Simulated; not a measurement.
# Ti2Ge4, a composed functional: a self-consistent calculation at fixed positions

Program: an electronic-structure code (development build), plane waves with its own PAW datasets. The cell is strained, with displaced atoms. It was generated, and needn't be a real material.

## Input

Lengths are in Å, energies in eV and positions fractional. Keys for the starting density, mixing and convergence are left out.

```yaml
crystal:
  lattice:
    - [-0.188799, 2.55822, 4.371698]
    - [-0.091533, -2.510754, 4.343916]
    - [4.435748, 2.448785, -0.130679]
  atoms:
    - { symbol: Ti, position: [0.949901, 0.966364, 0.928501] }
    - { symbol: Ti, position: [0.383506, 0.152705, 0.450174] }
    - { symbol: Ge, position: [0.714769, 0.255945, 0.644368] }
    - { symbol: Ge, position: [0.30815, 0.684459, 0.332322] }
    - { symbol: Ge, position: [0.5907, 0.941148, 0.759271] }
    - { symbol: Ge, position: [0.96725, 0.500706, 0.110694] }
kpoints:
  mp_grid: { grid: [3, 3, 2], shift: [0, 0, 0] }
magnetization:
  spin_polarized: false
scf:
  occupations: { method: fermi_dirac }
hamiltonian:
  pseudopotentials: { kind: paw }
  xc:
    exchange: hjs_pbesol
    correlation: pbesol
    exx: { coeff: 0.337, omega: 0.195 }
basis:
  ecutwfc: 420
```

## Result

The hybrid ran on the mesh above. Its free energy and density were then corrected to a 5×5×4 mesh, by adding the change that a PBEsol run showed between the two meshes.

- Free energy: -22046.9378 eV per cell, -3674.4896 eV per atom (its zero depends on the PAW datasets)
- Valence electrons: 80
- k-points at the start of the run: 10
- Spin: not polarised

Electrons near each atom are the smooth valence density's integral over a sphere (radii in Å: Ti 1.40, Ge 1.40). The spheres may overlap, only waves up to 11 Å⁻¹ are summed, and the values aren't ionic charges.

| Atom | Electrons |
|---|---|
| Ti 1 | 11.21 |
| Ti 2 | 11.21 |
| Ge 3 | 13.56 |
| Ge 4 | 13.10 |
| Ge 5 | 13.72 |
| Ge 6 | 13.02 |

Long-wave Fourier components of the smooth valence density, as its integral over the cell times exp(-iG·r), in electrons:

| h k l | d, Å | Re | Im |
|---|---|---|---|
| 0 0 1 | 4.475 | -3.79 | 4.44 |
| 1 1 0 | 4.351 | -0.78 | 9.44 |
| 1 0 0 | 4.051 | -3.19 | 5.74 |
| 0 1 0 | 3.921 | 8.07 | -2.21 |
| 0 1 -1 | 3.920 | -13.1 | -12.5 |
| 1 0 1 | 3.848 | -0.06 | -0.53 |
| 1 1 -1 | 3.224 | -0.54 | -1.69 |
| 1 1 1 | 3.024 | -11.5 | -0.42 |
| 1 0 -1 | 2.547 | 38.5 | 13.8 |
| 1 -1 1 | 2.533 | 3.05 | 5.48 |
| 2 1 0 | 2.481 | 1.55 | -2.22 |
| 0 1 1 | 2.463 | 6.23 | 25.2 |
| 0 1 -2 | 2.462 | 12.2 | -21.5 |
| 1 2 -1 | 2.438 | -2.60 | 7.83 |

This state isn't known to be the ground state.
